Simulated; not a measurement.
# CdCrF6, r2SCAN: a self-consistent calculation at fixed positions

Program: an electronic-structure code (development build), plane waves with its own PAW datasets. The cell matches entry 1525283 of the Crystallography Open Database, at 1.039 times its volume per atom.

## Input

Lengths are in Å, energies in eV and positions fractional. Keys for the starting density, mixing and convergence are left out.

```yaml
crystal:
  lattice:
    - [2.60280774, 1.50273156, 4.75156226]
    - [-2.60280774, 1.50273156, 4.75156226]
    - [0.0, -3.00546312, 4.75156226]
  atoms:
    - { symbol: Cd, position: [0.5, 0.5, 0.5] }
    - { symbol: Cr, position: [0.0, 0.0, 0.0], spin: 0.05 }
    - { symbol: F, position: [0.22, 0.63, 0.925] }
    - { symbol: F, position: [0.925, 0.22, 0.63] }
    - { symbol: F, position: [0.63, 0.925, 0.22] }
    - { symbol: F, position: [0.78, 0.37, 0.075] }
    - { symbol: F, position: [0.075, 0.78, 0.37] }
    - { symbol: F, position: [0.37, 0.075, 0.78] }
kpoints:
  mp_grid: { grid: [4, 4, 4], shift: [0.0, 0.0, 0.0] }
magnetization:
  spin_polarized: true
scf:
  occupations: { method: fermi_dirac }
hamiltonian:
  pseudopotentials: { kind: paw }
  xc: r2scan
basis:
  ecutwfc: 500
```

## Result

- Free energy: -16513.1286 eV per cell, -2064.1411 eV per atom (its zero depends on the PAW datasets)
- Valence electrons: 76
- Spin: collinear
- Total spin moment of the cell: about -2.0 μB

Electrons near each atom are the smooth valence density's integral over a sphere (radii in Å: Cd 1.40, Cr 1.40, F 0.96). The spheres may overlap, only waves up to 11 Å⁻¹ are summed, and the values aren't ionic charges. The spin moments are the program's own, from other spheres that don't overlap.

| Atom | Electrons | Spin moment, μB |
|---|---|---|
| Cd 1 | 18.48 | 0.00 |
| Cr 2 | 14.53 | -1.68 |
| F 3 | 6.72 | 0.00 |
| F 4 | 6.72 | 0.00 |
| F 5 | 6.72 | 0.00 |
| F 6 | 6.72 | 0.00 |
| F 7 | 6.72 | 0.00 |
| F 8 | 6.72 | 0.00 |

Long-wave Fourier components of the smooth valence density, as its integral over the cell times exp(-iG·r), in electrons:

| h k l | d, Å | Re | Im |
|---|---|---|---|
| 1 1 1 | 4.752 | 0.77 | 0.00 |
| 0 0 1 | 4.298 | -0.21 | 0.00 |
| 0 1 0 | 4.298 | -0.21 | 0.00 |
| 1 0 0 | 4.298 | -0.21 | 0.00 |
| 0 1 1 | 3.810 | 28.6 | 0.00 |
| 1 0 1 | 3.810 | 28.6 | 0.00 |
| 1 1 0 | 3.810 | 28.6 | 0.00 |
| 1 1 2 | 2.796 | 20.0 | 0.00 |
| 1 2 1 | 2.796 | 20.0 | 0.00 |
| 2 1 1 | 2.796 | 20.0 | 0.00 |
| 0 1 -1 | 2.603 | 6.32 | 0.00 |
| 1 0 -1 | 2.603 | 6.32 | 0.00 |
| 1 -1 0 | 2.603 | 6.32 | 0.00 |
| 1 2 2 | 2.410 | -6.62 | 0.00 |

This state isn't known to be the ground state.
